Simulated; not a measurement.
# Ir4Sn4, PBE: a self-consistent calculation at fixed positions

Program: an electronic-structure code (development build), plane waves with its own PAW datasets. The cell is strained, with displaced atoms. It was generated, and needn't be a real material.

## Input

Lengths are in Å, energies in eV and positions fractional. Keys for the starting density, mixing and convergence are left out.

```yaml
crystal:
  lattice:
    - [5.905903, 3.474089, 0.105898]
    - [-1.99206, 3.514664, -0.039069]
    - [2.059454, 3.489759, 5.666476]
  atoms:
    - { symbol: Ir, position: [0.012463, 0.01176, 0.977993] }
    - { symbol: Ir, position: [0.525768, 0.477078, 0.985417] }
    - { symbol: Ir, position: [0.212406, 0.233317, 0.537394] }
    - { symbol: Ir, position: [0.720056, 0.720328, 0.529133] }
    - { symbol: Sn, position: [0.066809, 0.388172, 0.242036] }
    - { symbol: Sn, position: [0.505316, 0.860837, 0.297867] }
    - { symbol: Sn, position: [0.479466, 0.174857, 0.741557] }
    - { symbol: Sn, position: [0.947256, 0.695984, 0.751654] }
kpoints:
  mp_grid: { grid: [3, 5, 3], shift: [0.5, 0.0, 0.0] }
magnetization:
  spin_polarized: false
scf:
  occupations: { method: fermi_dirac }
  lower_state_search: "off"
hamiltonian:
  pseudopotentials: { kind: paw }
  xc: pbe
basis:
  ecutwfc: 420
```

## Result

- Free energy: -71837.1331 eV per cell, -8979.6416 eV per atom (its zero depends on the PAW datasets)
- Energy extrapolated to zero smearing: -71837.0732 eV per cell
- Valence electrons: 124
- k-points at the start of the run: 23
- Spin: not polarised

Electrons near each atom are the smooth valence density's integral over a sphere (radii in Å: Ir 1.40, Sn 1.40). The spheres may overlap, only waves up to 11 Å⁻¹ are summed, and the values aren't ionic charges.

| Atom | Electrons |
|---|---|
| Ir 1 | 16.11 |
| Ir 2 | 16.22 |
| Ir 3 | 16.35 |
| Ir 4 | 16.28 |
| Sn 5 | 12.34 |
| Sn 6 | 12.38 |
| Sn 7 | 12.68 |
| Sn 8 | 12.76 |

Long-wave Fourier components of the smooth valence density, as its integral over the cell times exp(-iG·r), in electrons:

| h k l | d, Å | Re | Im |
|---|---|---|---|
| 1 0 1 | 5.934 | -1.90 | 1.64 |
| 1 0 0 | 5.772 | -0.74 | -0.71 |
| 0 0 1 | 5.630 | -2.91 | 9.86 |
| 0 1 0 | 3.826 | -0.92 | -1.09 |
| 0 1 1 | 3.778 | -0.27 | -1.48 |
| 1 1 1 | 3.504 | 23.1 | 9.52 |
| 1 -1 0 | 3.454 | 31.9 | -4.37 |
| 2 0 1 | 3.424 | 26.1 | 3.08 |
| 1 0 2 | 3.336 | -1.89 | -1.08 |
| 1 0 -1 | 3.249 | 7.57 | -0.21 |
| 1 -1 1 | 2.988 | 30.4 | 6.33 |
| 1 1 0 | 2.977 | -21.5 | -4.02 |
| 1 1 2 | 2.973 | 25.2 | -3.57 |
| 2 0 2 | 2.967 | -26.3 | 2.35 |

This state isn't known to be the ground state.
